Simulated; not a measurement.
# Se4La4, PBE: a self-consistent calculation at fixed positions

Program: an electronic-structure code (development build), plane waves with its own PAW datasets. The cell is disordered. It was generated, and needn't be a real material.

## Input

Lengths are in Å, energies in eV and positions fractional. Keys for the starting density, mixing and convergence are left out.

```yaml
crystal:
  lattice:
    - [5.640304, -0.129039, -1.648609]
    - [-0.537454, 6.13207, -1.394225]
    - [1.066018, 0.172884, 6.68592]
  atoms:
    - { symbol: Se, position: [0.642577, 0.545829, 0.968602] }
    - { symbol: Se, position: [0.950954, 0.825381, 0.421957] }
    - { symbol: Se, position: [0.768426, 0.439562, 0.430666] }
    - { symbol: Se, position: [0.000458, 0.982922, 0.112325] }
    - { symbol: La, position: [0.160855, 0.635117, 0.777948] }
    - { symbol: La, position: [0.25174, 0.473743, 0.255566] }
    - { symbol: La, position: [0.649376, 0.995885, 0.744838] }
    - { symbol: La, position: [0.514517, 0.981646, 0.226798] }
kpoints:
  mp_grid: { grid: [3, 3, 3], shift: [0.0, 0.5, 0.0] }
magnetization:
  spin_polarized: false
scf:
  occupations: { method: fermi_dirac }
  lower_state_search: "off"
hamiltonian:
  pseudopotentials: { kind: paw }
  xc: pbe
basis:
  ecutwfc: 420
```

## Result

- Free energy: -46883.6751 eV per cell, -5860.4594 eV per atom (its zero depends on the PAW datasets)
- Energy extrapolated to zero smearing: -46883.5267 eV per cell
- Valence electrons: 108
- k-points at the start of the run: 14
- Spin: not polarised

Electrons near each atom are the smooth valence density's integral over a sphere (radii in Å: Se 1.40, La 1.40). The spheres may overlap, only waves up to 11 Å⁻¹ are summed, and the values aren't ionic charges.

| Atom | Electrons |
|---|---|
| Se 1 | 14.96 |
| Se 2 | 15.13 |
| Se 3 | 15.02 |
| Se 4 | 15.13 |
| La 5 | 8.27 |
| La 6 | 8.25 |
| La 7 | 8.22 |
| La 8 | 8.34 |

Long-wave Fourier components of the smooth valence density, as its integral over the cell times exp(-iG·r), in electrons:

| h k l | d, Å | Re | Im |
|---|---|---|---|
| 0 0 1 | 6.563 | 1.50 | -19.7 |
| 0 1 0 | 6.160 | -3.46 | 19.3 |
| 1 0 0 | 5.817 | 12.0 | 22.1 |
| 0 1 -1 | 5.064 | 6.01 | 6.44 |
| 1 0 -1 | 4.686 | -10.4 | 4.25 |
| 1 -1 0 | 4.383 | 11.6 | -15.8 |
| 1 1 0 | 4.090 | 14.3 | 5.98 |
| 1 0 1 | 4.082 | -10.6 | -16.6 |
| 0 1 1 | 4.078 | 2.03 | -6.42 |
| 1 1 -1 | 3.917 | 9.60 | -5.02 |
| 1 -1 1 | 3.729 | 8.36 | -1.90 |
| 1 -1 -1 | 3.567 | 21.9 | 20.5 |
| 0 0 2 | 3.281 | 8.69 | 11.7 |
| 0 1 -2 | 3.193 | -7.42 | 25.0 |

This state isn't known to be the ground state.
